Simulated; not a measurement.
# Nb3CsO10Sr2, BLYP: a self-consistent calculation at fixed positions

Program: an electronic-structure code (development build), plane waves with its own PAW datasets. The cell is disordered. It was generated, and needn't be a real material.

## Input

Lengths are in Å, energies in eV and positions fractional. Keys for the starting density, mixing and convergence are left out.

```yaml
crystal:
  lattice:
    - [6.575436, -0.23684, 0.041376]
    - [-0.705931, 6.463703, 0.169137]
    - [1.094096, -0.810412, 6.281991]
  atoms:
    - { symbol: Nb, position: [0.243902, 0.083269, 0.925163] }
    - { symbol: Nb, position: [0.528271, 0.633039, 0.735024] }
    - { symbol: Cs, position: [0.461949, 0.496291, 0.235542] }
    - { symbol: Nb, position: [0.815572, 0.172238, 0.010853] }
    - { symbol: O, position: [0.741745, 0.361295, 0.735987] }
    - { symbol: O, position: [0.900254, 0.837989, 0.055174] }
    - { symbol: O, position: [0.57268, 0.872325, 0.031034] }
    - { symbol: O, position: [0.29413, 0.792249, 0.064393] }
    - { symbol: Sr, position: [0.543882, 0.044484, 0.487929] }
    - { symbol: Sr, position: [0.04859, 0.170836, 0.532327] }
    - { symbol: O, position: [0.00648, 0.579844, 0.632947] }
    - { symbol: O, position: [0.191396, 0.516341, 0.917373] }
    - { symbol: O, position: [0.904821, 0.525609, 0.227852] }
    - { symbol: O, position: [0.210649, 0.783013, 0.50402] }
    - { symbol: O, position: [0.859833, 0.854181, 0.334317] }
    - { symbol: O, position: [0.803559, 0.899215, 0.734905] }
kpoints:
  mp_grid: { grid: [3, 3, 3], shift: [0.5, 0.5, 0.0] }
magnetization:
  spin_polarized: false
scf:
  occupations: { method: fermi_dirac }
  lower_state_search: "off"
hamiltonian:
  pseudopotentials: { kind: paw }
  xc: blyp
basis:
  ecutwfc: 420
```

## Result

- Free energy: -32168.8796 eV per cell, -2010.5550 eV per atom (its zero depends on the PAW datasets)
- Energy extrapolated to zero smearing: -32168.6232 eV per cell
- Valence electrons: 128
- k-points at the start of the run: 14
- Spin: not polarised

Electrons near each atom are the smooth valence density's integral over a sphere (radii in Å: Nb 1.40, Cs 1.40, O 0.95, Sr 1.40). The spheres may overlap, only waves up to 11 Å⁻¹ are summed, and the values aren't ionic charges.

| Atom | Electrons |
|---|---|
| Nb 1 | 11.03 |
| Nb 2 | 10.83 |
| Cs 3 | 6.75 |
| Nb 4 | 10.97 |
| O 5 | 5.48 |
| O 6 | 5.32 |
| O 7 | 5.46 |
| O 8 | 5.38 |
| Sr 9 | 8.13 |
| Sr 10 | 8.11 |
| O 11 | 5.22 |
| O 12 | 5.34 |
| O 13 | 5.29 |
| O 14 | 5.35 |
| O 15 | 5.36 |
| O 16 | 5.50 |

Long-wave Fourier components of the smooth valence density, as its integral over the cell times exp(-iG·r), in electrons:

| h k l | d, Å | Re | Im |
|---|---|---|---|
| 1 0 0 | 6.420 | 4.71 | 7.14 |
| 0 1 0 | 6.407 | 9.64 | 11.3 |
| 0 0 1 | 6.293 | 12.7 | 12.0 |
| 1 0 1 | 4.923 | -0.71 | -4.14 |
| 1 -1 0 | 4.850 | -1.98 | 9.98 |
| 0 1 -1 | 4.719 | 1.41 | 0.64 |
| 0 1 1 | 4.291 | 7.54 | -3.47 |
| 1 1 0 | 4.275 | 5.40 | -3.25 |
| 1 -1 1 | 4.271 | -3.48 | 8.07 |
| 1 0 -1 | 4.161 | -2.73 | 2.13 |
| 1 1 1 | 3.617 | 12.5 | -0.58 |
| 1 -1 -1 | 3.520 | 5.39 | 3.90 |
| 1 1 -1 | 3.460 | -4.75 | -4.71 |
| 2 0 0 | 3.210 | -3.89 | 6.68 |

This state isn't known to be the ground state.
